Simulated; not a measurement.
# YRu2Hg2, PBE with spin-orbit coupling: a self-consistent calculation at fixed positions

Program: an electronic-structure code (development build), plane waves with its own PAW datasets. The cell is a known structure type with other elements put in, at an estimated volume. It was generated, and needn't be a real material.

## Input

Lengths are in Å, energies in eV and positions fractional. Keys for the starting density, mixing and convergence are left out.

```yaml
crystal:
  lattice:
    - [0.0, 4.456718, 0.0]
    - [4.456718, 0.0, 0.0]
    - [2.228359, 2.228359, -5.188253]
  atoms:
    - { symbol: "Y", position: [0.0, 0.0, 0.0] }
    - { symbol: Ru, position: [0.75, 0.25, 0.5] }
    - { symbol: Ru, position: [0.25, 0.75, 0.5] }
    - { symbol: Hg, position: [0.371, 0.371, 0.258] }
    - { symbol: Hg, position: [0.629, 0.629, 0.742] }
kpoints:
  mp_grid: { grid: [5, 5, 4], shift: [0.0, 0.0, 0.5] }
magnetization:
  noncollinear: true
  spin_orbit: true
scf:
  occupations: { method: fermi_dirac, width: 0.0142 }
hamiltonian:
  pseudopotentials: { kind: paw_fr }
  xc: pbe
basis:
  ecutwfc: 420
```

## Result

- Free energy: -43315.4766 eV per cell, -8663.0953 eV per atom (its zero depends on the PAW datasets)
- Energy extrapolated to zero smearing: -43315.4737 eV per cell
- Valence electrons: 83
- k-points at the start of the run: 30
- Spin: spinor wavefunctions, with every site's spin moment under 0.01 μB

Electrons near each atom are the smooth valence density's integral over a sphere (radii in Å: Y 1.40, Ru 1.40, Hg 1.40). The spheres may overlap, only waves up to 11 Å⁻¹ are summed, and the values aren't ionic charges.

| Atom | Electrons |
|---|---|
| Y 1 | 8.67 |
| Ru 2 | 15.16 |
| Ru 3 | 15.16 |
| Hg 4 | 19.01 |
| Hg 5 | 19.01 |

Long-wave Fourier components of the smooth valence density, as its integral over the cell times exp(-iG·r), in electrons:

| h k l | d, Å | Re | Im |
|---|---|---|---|
| 0 0 1 | 5.188 | -20.4 | 0.00 |
| 0 1 0 | 4.095 | -14.1 | 0.00 |
| 0 1 1 | 4.095 | -14.1 | 0.00 |
| 1 0 0 | 4.095 | -14.1 | 0.00 |
| 1 0 1 | 4.095 | -14.1 | 0.00 |
| 1 1 1 | 3.151 | 11.2 | 0.00 |
| 1 -1 0 | 3.151 | 11.2 | 0.00 |
| 0 1 2 | 2.732 | 21.9 | 0.00 |
| 0 1 -1 | 2.732 | 21.9 | 0.00 |
| 1 0 2 | 2.732 | 21.9 | 0.00 |
| 1 0 -1 | 2.732 | 21.9 | 0.00 |
| 1 1 0 | 2.693 | 20.7 | 0.00 |
| 1 1 2 | 2.693 | 20.7 | 0.00 |
| 1 -1 1 | 2.693 | 20.7 | 0.00 |

A later search on this cell and these settings reached a state 12 meV per atom lower, so the state above isn't the ground state.
